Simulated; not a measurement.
# C, r2SCAN: a self-consistent calculation at fixed positions

Program: an electronic-structure code (development build), plane waves with its own PAW datasets. The system is an isolated atom, molecule or cluster in a periodic box.

## Input

Lengths are in Å, energies in eV and positions fractional. Keys for the starting density, mixing and convergence are left out.

```yaml
crystal:
  lattice:
    - [9.235864, 0.0, 0.0]
    - [0.0, 9.235864, 0.0]
    - [0.0, 0.0, 9.235864]
  atoms:
    - { symbol: C, position: [0.5, 0.5, 0.5], spin: 2.0 }
kpoints:
  mp_grid: { grid: [1, 1, 1], shift: [0.0, 0.0, 0.0] }
magnetization:
  spin_polarized: true
scf:
  occupations: { method: fermi_dirac, width: 0.0202 }
hamiltonian:
  pseudopotentials: { kind: paw }
  xc: r2scan
basis:
  ecutwfc: 500
```

## Result

- Free energy: -244.0540 eV per cell, -244.0540 eV per atom (its zero depends on the PAW datasets)
- Energy extrapolated to zero smearing: -244.0540 eV per cell
- Valence electrons: 4
- k-points at the start of the run: 1 (the crystal's symmetry wasn't imposed)
- Spin: collinear
- Total spin moment of the cell: about 2.0 μB

Electrons near each atom are the smooth valence density's integral over a sphere (radii in Å: C 1.06). The spheres may overlap, only waves up to 11 Å⁻¹ are summed, and the values aren't ionic charges. The spin moments are the program's own, from other spheres that don't overlap.

| Atom | Electrons | Spin moment, μB |
|---|---|---|
| C 1 | 2.90 | 2.00 |

Long-wave Fourier components of the smooth valence density, as its integral over the cell times exp(-iG·r), in electrons:

| h k l | d, Å | Re | Im |
|---|---|---|---|
| 0 0 1 | 9.236 | -3.73 | 0.00 |
| 0 1 0 | 9.236 | -3.73 | 0.00 |
| 1 0 0 | 9.236 | -3.69 | 0.00 |
| 0 1 1 | 6.531 | 3.41 | 0.00 |
| 0 1 -1 | 6.531 | 3.57 | 0.00 |
| 1 0 1 | 6.531 | 3.45 | 0.00 |
| 1 0 -1 | 6.531 | 3.45 | 0.00 |
| 1 1 0 | 6.531 | 3.45 | 0.00 |
| 1 -1 0 | 6.531 | 3.45 | 0.00 |
| 1 1 1 | 5.332 | -3.15 | 0.00 |
| 1 1 -1 | 5.332 | -3.30 | 0.00 |
| 1 -1 1 | 5.332 | -3.30 | 0.00 |
| 1 -1 -1 | 5.332 | -3.15 | 0.00 |
| 0 0 2 | 4.618 | 3.06 | 0.00 |

This state isn't known to be the ground state.
